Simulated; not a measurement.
# Cd4P6Cl2, r2SCAN: a self-consistent calculation at fixed positions

Program: an electronic-structure code (development build), plane waves with its own PAW datasets. The cell is a known structure type with other elements put in, then strained and with its atoms displaced. It was generated, and needn't be a real material.

## Input

Lengths are in Å, energies in eV and positions fractional. Keys for the starting density, mixing and convergence are left out.

```yaml
crystal:
  lattice:
    - [3.980984, 4.404917, 0.018413]
    - [4.092854, -4.504342, 0.032405]
    - [1.299935, -0.005169, -7.194111]
  atoms:
    - { symbol: Cd, position: [0.13396, 0.853725, 0.997733] }
    - { symbol: Cd, position: [0.843637, 0.138654, 0.491133] }
    - { symbol: Cd, position: [0.645095, 0.365947, 0.907679] }
    - { symbol: Cd, position: [0.354599, 0.661684, 0.409505] }
    - { symbol: P, position: [0.160479, 0.09144, 0.688066] }
    - { symbol: P, position: [0.106593, 0.181217, 0.181826] }
    - { symbol: P, position: [0.046725, 0.455358, 0.00298] }
    - { symbol: P, position: [0.44563, 0.036331, 0.500492] }
    - { symbol: P, position: [0.409966, 0.332835, 0.220133] }
    - { symbol: P, position: [0.33679, 0.417077, 0.707276] }
    - { symbol: Cl, position: [0.637445, 0.887623, 0.930288] }
    - { symbol: Cl, position: [0.870324, 0.629915, 0.427251] }
kpoints:
  mp_grid: { grid: [3, 3, 3], shift: [0.0, 0.0, 0.0] }
magnetization:
  spin_polarized: false
scf:
  occupations: { method: fermi_dirac }
  lower_state_search: "off"
hamiltonian:
  pseudopotentials: { kind: paw }
  xc: r2scan
basis:
  ecutwfc: 500
```

## Result

- Free energy: -39798.4450 eV per cell, -3316.5371 eV per atom (its zero depends on the PAW datasets)
- Energy extrapolated to zero smearing: -39798.4448 eV per cell
- Valence electrons: 124
- k-points at the start of the run: 14
- Spin: not polarised

Electrons near each atom are the smooth valence density's integral over a sphere (radii in Å: Cd 1.40, P 1.39, Cl 1.28). The spheres may overlap, only waves up to 11 Å⁻¹ are summed, and the values aren't ionic charges.

| Atom | Electrons |
|---|---|
| Cd 1 | 18.80 |
| Cd 2 | 18.83 |
| Cd 3 | 18.78 |
| Cd 4 | 18.81 |
| P 5 | 4.89 |
| P 6 | 5.14 |
| P 7 | 4.71 |
| P 8 | 4.74 |
| P 9 | 4.79 |
| P 10 | 4.61 |
| Cl 11 | 6.19 |
| Cl 12 | 6.19 |

Long-wave Fourier components of the smooth valence density, as its integral over the cell times exp(-iG·r), in electrons:

| h k l | d, Å | Re | Im |
|---|---|---|---|
| 0 0 1 | 7.202 | -0.20 | -0.78 |
| 0 1 0 | 6.007 | 1.08 | -2.19 |
| 1 0 0 | 5.860 | 0.02 | -2.91 |
| 0 1 1 | 4.933 | 9.63 | 4.27 |
| 1 0 1 | 4.861 | -9.72 | -6.49 |
| 1 -1 0 | 4.454 | -10.2 | -0.94 |
| 0 1 -1 | 4.348 | -12.9 | 0.75 |
| 1 0 -1 | 4.284 | 13.2 | 0.03 |
| 1 1 0 | 3.976 | 46.4 | 0.85 |
| 1 -1 1 | 3.793 | 16.0 | -41.6 |
| 1 -1 -1 | 3.783 | -9.54 | -44.4 |
| 1 1 1 | 3.765 | -0.61 | 0.99 |
| 0 0 2 | 3.601 | 44.7 | 30.4 |
| 0 1 2 | 3.279 | 3.75 | -6.21 |

This state isn't known to be the ground state.
